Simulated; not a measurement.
# RhCs2F6, HSE06: a self-consistent calculation at fixed positions

Program: an electronic-structure code (development build), plane waves with its own PAW datasets. The cell is a known structure type with other elements put in, at an estimated volume. It was generated, and needn't be a real material.

## Input

Lengths are in Å, energies in eV and positions fractional. Keys for the starting density, mixing and convergence are left out.

```yaml
crystal:
  lattice:
    - [6.159507, 0.0, 0.0]
    - [-3.079753, 5.334292, 0.0]
    - [0.0, 0.0, 4.942131]
  atoms:
    - { symbol: Rh, position: [0.0, 0.0, 0.5] }
    - { symbol: Cs, position: [0.6667, 0.3333, 0.19957] }
    - { symbol: Cs, position: [0.3333, 0.6667, 0.80043] }
    - { symbol: F, position: [0.1497, 0.2995, 0.2862] }
    - { symbol: F, position: [0.7005, 0.8502, 0.2862] }
    - { symbol: F, position: [0.1498, 0.8503, 0.2862] }
    - { symbol: F, position: [0.2995, 0.1497, 0.7138] }
    - { symbol: F, position: [0.8502, 0.7005, 0.7138] }
    - { symbol: F, position: [0.8503, 0.1498, 0.7138] }
kpoints:
  mp_grid: { grid: [2, 2, 2], shift: [0, 0, 0] }
magnetization:
  spin_polarized: false
scf:
  occupations: { method: fermi_dirac }
hamiltonian:
  pseudopotentials: { kind: paw }
  xc: hse06
basis:
  ecutwfc: 420
```

## Result

The hybrid ran on the mesh above. Its free energy and density were then corrected to a 4×4×4 mesh, by adding the change that a PBE run showed between the two meshes.

- Free energy: -22608.0598 eV per cell, -2512.0066 eV per atom (its zero depends on the PAW datasets)
- Valence electrons: 77
- k-points at the start of the run: 6
- Spin: not polarised

Electrons near each atom are the smooth valence density's integral over a sphere (radii in Å: Rh 1.40, Cs 1.40, F 0.96). The spheres may overlap, only waves up to 11 Å⁻¹ are summed, and the values aren't ionic charges.

| Atom | Electrons |
|---|---|
| Rh 1 | 16.99 |
| Cs 2 | 6.71 |
| Cs 3 | 6.71 |
| F 4 | 6.73 |
| F 5 | 6.73 |
| F 6 | 6.74 |
| F 7 | 6.73 |
| F 8 | 6.73 |
| F 9 | 6.74 |

Long-wave Fourier components of the smooth valence density, as the integral over the cell of the density times exp(-iG·r), in electrons:

| h k l | d, Å | Re | Im |
|---|---|---|---|
| 1 0 0 | 5.334 | 19.4 | 0.00 |
| 0 1 0 | 5.334 | 19.4 | 0.00 |
| 1 -1 0 | 5.334 | 19.4 | 0.00 |
| 0 0 1 | 4.942 | -18.9 | 0.00 |
| 1 0 1 | 3.625 | -16.3 | 0.00 |
| 1 0 -1 | 3.625 | -14.5 | 0.00 |
| 0 1 1 | 3.625 | -14.5 | 0.00 |
| 0 1 -1 | 3.625 | -16.3 | 0.00 |
| 1 -1 1 | 3.625 | -14.5 | 0.00 |
| 1 -1 -1 | 3.625 | -16.3 | 0.00 |
| 1 1 0 | 3.080 | 6.81 | -0.01 |
| 2 -1 0 | 3.080 | 6.81 | 0.01 |
| 1 -2 0 | 3.080 | 6.81 | -0.01 |
| 2 0 0 | 2.667 | -7.55 | 0.00 |

This state isn't known to be the ground state.
